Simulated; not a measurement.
# Tb4P4, r2SCAN: a self-consistent calculation at fixed positions

Program: an electronic-structure code (development build), plane waves with its own PAW datasets. The cell is strained, with displaced atoms. It was generated, and needn't be a real material.

## Input

Lengths are in Å, energies in eV and positions fractional. Keys for the starting density, mixing and convergence are left out.

```yaml
crystal:
  lattice:
    - [-2.929298, 2.840399, 5.623973]
    - [3.012016, -2.902106, 5.696186]
    - [2.93471, 2.835306, 0.005253]
  atoms:
    - { symbol: Tb, position: [0.978245, 0.008857, 0.998733] }
    - { symbol: Tb, position: [0.987631, 0.508268, 0.534887] }
    - { symbol: Tb, position: [0.486728, 0.010522, 0.482917] }
    - { symbol: Tb, position: [0.49714, 0.507692, 0.974232] }
    - { symbol: P, position: [0.252249, 0.259512, 0.975982] }
    - { symbol: P, position: [0.25228, 0.737459, 0.506308] }
    - { symbol: P, position: [0.772941, 0.230012, 0.518037] }
    - { symbol: P, position: [0.727849, 0.755285, 0.968522] }
kpoints:
  mp_grid: { grid: [3, 3, 5], shift: [0.5, 0.0, 0.0] }
magnetization:
  spin_polarized: false
scf:
  occupations: { method: fermi_dirac }
  lower_state_search: standard
hamiltonian:
  pseudopotentials: { kind: paw }
  xc: r2scan
basis:
  ecutwfc: 500
```

## Result

- Free energy: -42854.8771 eV per cell, -5356.8596 eV per atom (its zero depends on the PAW datasets)
- Energy extrapolated to zero smearing: -42854.8165 eV per cell
- Valence electrons: 96
- k-points at the start of the run: 23
- Spin: not polarised

Electrons near each atom are the smooth valence density's integral over a sphere (radii in Å: Tb 1.40, P 1.39). The spheres may overlap, only waves up to 11 Å⁻¹ are summed, and the values aren't ionic charges.

| Atom | Electrons |
|---|---|
| Tb 1 | 16.76 |
| Tb 2 | 16.75 |
| Tb 3 | 16.73 |
| Tb 4 | 16.76 |
| P 5 | 4.61 |
| P 6 | 4.60 |
| P 7 | 4.67 |
| P 8 | 4.64 |

Long-wave Fourier components of the smooth valence density, as its integral over the cell times exp(-iG·r), in electrons:

| h k l | d, Å | Re | Im |
|---|---|---|---|
| 0 1 0 | 6.728 | 0.07 | -0.33 |
| 1 0 0 | 6.615 | -0.25 | 1.78 |
| 1 1 0 | 5.659 | -0.02 | 0.18 |
| 1 -1 0 | 4.128 | 0.08 | 1.56 |
| 0 0 1 | 4.078 | 0.17 | 5.52 |
| 0 1 1 | 3.533 | -0.53 | -6.11 |
| 1 0 -1 | 3.513 | 0.14 | -0.55 |
| 1 2 0 | 3.455 | 0.51 | 1.57 |
| 0 1 -1 | 3.443 | 0.04 | 6.12 |
| 1 0 1 | 3.432 | -1.05 | 3.73 |
| 2 1 0 | 3.409 | 1.05 | 2.91 |
| 0 2 0 | 3.364 | 40.5 | -6.11 |
| 1 1 1 | 3.312 | 40.1 | 1.26 |
| 2 0 0 | 3.308 | 39.8 | 7.96 |

This state isn't known to be the ground state.
